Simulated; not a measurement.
# La2Cu7AuP6, PBE: a self-consistent calculation at fixed positions

Program: an electronic-structure code (development build), plane waves with its own PAW datasets. The cell is a crystal's, with a point defect. It was generated, and needn't be a real material.

## Input

Lengths are in Å, energies in eV and positions fractional. Keys for the starting density, mixing and convergence are left out.

```yaml
crystal:
  lattice:
    - [5.793934, -0.055836, 0.063076]
    - [-0.055836, 5.78052, 0.025445]
    - [0.080129, 0.032325, 7.359176]
  atoms:
    - { symbol: La, position: [0.277609, 0.236543, 0.028436] }
    - { symbol: La, position: [0.727633, 0.746764, 0.965583] }
    - { symbol: Cu, position: [0.487696, 0.987293, 0.659733] }
    - { symbol: Cu, position: [0.462437, 0.463842, 0.695683] }
    - { symbol: Cu, position: [0.030676, 0.514637, 0.663657] }
    - { symbol: Au, position: [0.990492, 0.996905, 0.655641] }
    - { symbol: Cu, position: [0.97934, 0.021818, 0.326535] }
    - { symbol: Cu, position: [0.982152, 0.504681, 0.308364] }
    - { symbol: Cu, position: [0.499044, 0.520224, 0.309189] }
    - { symbol: Cu, position: [0.502383, 0.919864, 0.346511] }
    - { symbol: P, position: [0.761296, 0.256524, 0.851535] }
    - { symbol: P, position: [0.249111, 0.718057, 0.827768] }
    - { symbol: P, position: [0.243228, 0.746087, 0.174019] }
    - { symbol: P, position: [0.763183, 0.24029, 0.145797] }
    - { symbol: P, position: [0.261887, 0.215206, 0.458866] }
    - { symbol: P, position: [0.759973, 0.725052, 0.555879] }
kpoints:
  mp_grid: { grid: [3, 3, 3], shift: [0.0, 0.0, 0.0] }
magnetization:
  spin_polarized: false
scf:
  occupations: { method: fermi_dirac, width: 0.0231 }
  lower_state_search: "off"
hamiltonian:
  pseudopotentials: { kind: paw }
  xc: pbe
basis:
  ecutwfc: 420
```

## Result

- Free energy: -76564.3247 eV per cell, -4785.2703 eV per atom (its zero depends on the PAW datasets)
- Energy extrapolated to zero smearing: -76564.3217 eV per cell
- Valence electrons: 204
- k-points at the start of the run: 14
- Spin: not polarised

Electrons near each atom are the smooth valence density's integral over a sphere (radii in Å: La 1.40, Cu 1.40, Au 1.40, P 1.39). The spheres may overlap, only waves up to 11 Å⁻¹ are summed, and the values aren't ionic charges.

| Atom | Electrons |
|---|---|
| La 1 | 8.31 |
| La 2 | 8.37 |
| Cu 3 | 18.88 |
| Cu 4 | 18.91 |
| Cu 5 | 19.10 |
| Au 6 | 18.33 |
| Cu 7 | 19.00 |
| Cu 8 | 18.77 |
| Cu 9 | 18.80 |
| Cu 10 | 18.95 |
| P 11 | 4.92 |
| P 12 | 5.06 |
| P 13 | 4.91 |
| P 14 | 4.94 |
| P 15 | 4.94 |
| P 16 | 5.26 |

Long-wave Fourier components of the smooth valence density, as its integral over the cell times exp(-iG·r), in electrons:

| h k l | d, Å | Re | Im |
|---|---|---|---|
| 0 0 1 | 7.358 | -47.7 | -1.70 |
| 1 0 0 | 5.792 | -2.98 | -3.42 |
| 0 1 0 | 5.779 | -2.83 | 8.23 |
| 1 0 1 | 4.600 | 3.57 | -1.33 |
| 0 1 1 | 4.565 | -4.11 | -5.71 |
| 0 1 -1 | 4.525 | -10.8 | -5.85 |
| 1 0 -1 | 4.503 | -8.09 | 6.03 |
| 1 -1 0 | 4.131 | 6.02 | 13.4 |
| 1 1 0 | 4.052 | -7.33 | -1.36 |
| 0 0 2 | 3.679 | -59.4 | -1.81 |
| 1 -1 1 | 3.616 | 12.1 | -8.93 |
| 1 -1 -1 | 3.588 | -2.55 | -4.11 |
| 1 1 1 | 3.582 | -14.0 | -2.71 |
| 1 1 -1 | 3.517 | 22.2 | 6.36 |

This state isn't known to be the ground state.
